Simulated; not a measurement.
# Cu2Ti4S8, r2SCAN: a self-consistent calculation at fixed positions

Program: an electronic-structure code (development build), plane waves with its own PAW datasets. The cell is a slab in vacuum. It was generated, and needn't be a real material.

## Input

Lengths are in Å, energies in eV and positions fractional. Keys for the starting density, mixing and convergence are left out.

```yaml
crystal:
  lattice:
    - [7.31008, 0.0, 0.0]
    - [3.738951, 6.25932, 0.0]
    - [0.0, 0.0, 21.55018299]
  atoms:
    - { symbol: Cu, position: [0.359871, 0.38351, 0.56858493] }
    - { symbol: Cu, position: [0.049946, 0.031999, 0.49776564] }
    - { symbol: Ti, position: [0.534492, 0.540353, 0.40017811] }
    - { symbol: Ti, position: [0.05277, 0.514122, 0.3993211] }
    - { symbol: Ti, position: [0.689882, 0.706436, 0.5372368] }
    - { symbol: Ti, position: [0.562262, 0.052601, 0.39442821] }
    - { symbol: S, position: [0.524493, 0.551531, 0.60083973] }
    - { symbol: S, position: [0.3516, 0.888984, 0.4572514] }
    - { symbol: S, position: [0.345716, 0.387163, 0.45947079] }
    - { symbol: S, position: [0.842063, 0.397189, 0.46474055] }
    - { symbol: S, position: [0.005686, 0.565518, 0.60410219] }
    - { symbol: S, position: [0.864282, 0.845316, 0.46383466] }
    - { symbol: S, position: [0.539653, 0.014158, 0.60516024] }
    - { symbol: S, position: [0.005387, 0.048802, 0.6055718] }
kpoints:
  mp_grid: { grid: [3, 3, 1], shift: [0.5, 0.5, 0.0] }
magnetization:
  spin_polarized: false
scf:
  occupations: { method: fermi_dirac }
  lower_state_search: "off"
hamiltonian:
  pseudopotentials: { kind: paw }
  xc: r2scan
efield:
  axis: 3
  dipole_correction: true
basis:
  ecutwfc: 500
```

## Result

- Free energy: -30527.3413 eV per cell, -2180.5244 eV per atom (its zero depends on the PAW datasets)
- Energy extrapolated to zero smearing: -30527.0146 eV per cell
- Valence electrons: 134
- k-points at the start of the run: 5
- Spin: not polarised

Electrons near each atom are the smooth valence density's integral over a sphere (radii in Å: Cu 1.40, Ti 1.40, S 1.32). The spheres may overlap, only waves up to 11 Å⁻¹ are summed, and the values aren't ionic charges.

| Atom | Electrons |
|---|---|
| Cu 1 | 18.53 |
| Cu 2 | 18.70 |
| Ti 3 | 10.62 |
| Ti 4 | 10.72 |
| Ti 5 | 10.80 |
| Ti 6 | 10.51 |
| S 7 | 5.14 |
| S 8 | 5.45 |
| S 9 | 5.46 |
| S 10 | 5.42 |
| S 11 | 5.08 |
| S 12 | 5.38 |
| S 13 | 5.08 |
| S 14 | 4.88 |

Long-wave Fourier components of the smooth valence density, as its integral over the cell times exp(-iG·r), in electrons:

| h k l | d, Å | Re | Im |
|---|---|---|---|
| 0 0 1 | 21.550 | -118 | -2.00 |
| 0 0 2 | 10.775 | 76.2 | 2.62 |
| 0 0 3 | 7.183 | -27.8 | -1.32 |
| 1 1 0 | 6.349 | -2.79 | 8.71 |
| 1 0 0 | 6.276 | -7.76 | -5.18 |
| 0 1 0 | 6.259 | -9.87 | -2.49 |
| 1 1 1 | 6.090 | -1.46 | -3.23 |
| 1 1 -1 | 6.090 | 2.68 | -8.56 |
| 1 0 1 | 6.025 | 8.32 | 5.76 |
| 1 0 -1 | 6.025 | 0.75 | 4.49 |
| 0 1 1 | 6.011 | 8.73 | 2.22 |
| 0 1 -1 | 6.011 | 4.90 | 1.90 |
| 1 1 2 | 5.470 | 9.56 | -4.78 |
| 1 1 -2 | 5.470 | 0.25 | 1.89 |

This state isn't known to be the ground state.
